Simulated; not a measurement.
# NGa2, PBE: a self-consistent calculation at fixed positions

Program: an electronic-structure code (development build), plane waves with its own PAW datasets. The cell is a known structure type with other elements put in, at an estimated volume. It was generated, and needn't be a real material.

## Input

Lengths are in Å, energies in eV and positions fractional. Keys for the starting density, mixing and convergence are left out.

```yaml
crystal:
  lattice:
    - [0.0, 2.782333, 2.782333]
    - [2.782333, 0.0, 2.782333]
    - [2.782333, 2.782333, 0.0]
  atoms:
    - { symbol: "N", position: [0.0, 0.0, 0.0] }
    - { symbol: Ga, position: [0.25, 0.25, 0.25] }
    - { symbol: Ga, position: [0.75, 0.75, 0.75] }
kpoints:
  mp_grid: { grid: [6, 6, 6], shift: [0.0, 0.0, 0.0] }
magnetization:
  spin_polarized: false
scf:
  occupations: { method: fermi_dirac }
  lower_state_search: "off"
hamiltonian:
  pseudopotentials: { kind: paw }
  xc: pbe
basis:
  ecutwfc: 420
```

## Result

- Free energy: -7947.6458 eV per cell, -2649.2153 eV per atom (its zero depends on the PAW datasets)
- Energy extrapolated to zero smearing: -7947.6378 eV per cell
- Valence electrons: 31
- k-points at the start of the run: 16
- Spin: not polarised

Electrons near each atom are the smooth valence density's integral over a sphere (radii in Å: N 1.02, Ga 1.40). The spheres may overlap, only waves up to 11 Å⁻¹ are summed, and the values aren't ionic charges.

| Atom | Electrons |
|---|---|
| N 1 | 4.54 |
| Ga 2 | 11.89 |
| Ga 3 | 11.89 |

Long-wave Fourier components of the smooth valence density, as its integral over the cell times exp(-iG·r), in electrons:

| h k l | d, Å | Re | Im |
|---|---|---|---|
| 0 0 1 | 3.213 | 3.55 | 0.00 |
| 0 1 0 | 3.213 | 3.55 | 0.00 |
| 1 0 0 | 3.213 | 3.55 | 0.00 |
| 1 1 1 | 3.213 | 3.55 | 0.00 |
| 0 1 1 | 2.782 | -14.2 | 0.00 |
| 1 0 1 | 2.782 | -14.2 | 0.00 |
| 1 1 0 | 2.782 | -14.2 | 0.00 |
| 0 1 -1 | 1.967 | 15.6 | 0.00 |
| 1 0 -1 | 1.967 | 15.6 | 0.00 |
| 1 1 2 | 1.967 | 15.6 | 0.00 |
| 1 2 1 | 1.967 | 15.6 | 0.00 |
| 1 -1 0 | 1.967 | 15.6 | 0.00 |
| 2 1 1 | 1.967 | 15.6 | 0.00 |
| 0 1 2 | 1.678 | 1.32 | 0.00 |

This state isn't known to be the ground state.
